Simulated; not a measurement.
# F6BiCs, r2SCAN: a self-consistent calculation at fixed positions

Program: an electronic-structure code (development build), plane waves with its own PAW datasets. The cell is a known structure type with other elements put in, then strained and with its atoms displaced. It was generated, and needn't be a real material.

## Input

Lengths are in Å, energies in eV and positions fractional. Keys for the starting density, mixing and convergence are left out.

```yaml
crystal:
  lattice:
    - [4.146669, 2.402126, 2.794179]
    - [-4.295232, 2.449307, 2.969747]
    - [-0.033422, -4.851421, 2.881962]
  atoms:
    - { symbol: F, position: [0.175814, 0.924377, 0.290757] }
    - { symbol: F, position: [0.29299, 0.175153, 0.929842] }
    - { symbol: F, position: [0.911298, 0.278251, 0.174558] }
    - { symbol: F, position: [0.802328, 0.070924, 0.72352] }
    - { symbol: F, position: [0.709192, 0.785086, 0.107733] }
    - { symbol: F, position: [0.087179, 0.732655, 0.810903] }
    - { symbol: Bi, position: [0.00401, 0.986747, 0.998267] }
    - { symbol: Cs, position: [0.48653, 0.500046, 0.50917] }
kpoints:
  mp_grid: { grid: [4, 3, 3], shift: [0.5, 0.5, 0.0] }
magnetization:
  spin_polarized: false
scf:
  occupations: { method: gaussian, width: 0.1319 }
  lower_state_search: "off"
hamiltonian:
  pseudopotentials: { kind: paw }
  xc: r2scan
basis:
  ecutwfc: 500
```

## Result

- Free energy: -22956.5795 eV per cell, -2869.5724 eV per atom (its zero depends on the PAW datasets)
- Energy extrapolated to zero smearing: -22956.5795 eV per cell
- Valence electrons: 66
- k-points at the start of the run: 18
- Spin: not polarised

Electrons near each atom are the smooth valence density's integral over a sphere (radii in Å: F 0.96, Bi 1.40, Cs 1.40). The spheres may overlap, only waves up to 11 Å⁻¹ are summed, and the values aren't ionic charges.

| Atom | Electrons |
|---|---|
| F 1 | 6.78 |
| F 2 | 6.76 |
| F 3 | 6.71 |
| F 4 | 6.75 |
| F 5 | 6.69 |
| F 6 | 6.80 |
| Bi 7 | 13.72 |
| Cs 8 | 6.66 |

Long-wave Fourier components of the smooth valence density, as the integral over the cell of the density times exp(-iG·r), in electrons:

| h k l | d, Å | Re | Im |
|---|---|---|---|
| 0 1 0 | 5.694 | 19.9 | 1.74 |
| 0 0 1 | 5.567 | 19.3 | -0.53 |
| 1 0 0 | 5.463 | 18.3 | -0.30 |
| 0 1 -1 | 4.226 | 15.1 | -0.95 |
| 1 -1 0 | 4.218 | 16.3 | -2.32 |
| 1 0 -1 | 4.185 | 14.3 | 0.60 |
| 0 1 1 | 3.773 | 14.5 | 0.45 |
| 1 1 0 | 3.714 | 15.4 | 0.07 |
| 1 0 1 | 3.665 | 15.0 | -0.24 |
| 1 -1 -1 | 3.392 | 9.61 | -0.41 |
| 1 1 -1 | 3.353 | 11.9 | -2.73 |
| 1 -1 1 | 3.333 | 9.83 | -3.45 |
| 1 1 1 | 2.880 | -19.7 | -0.02 |
| 0 2 0 | 2.847 | -1.84 | 0.09 |

This state isn't known to be the ground state.
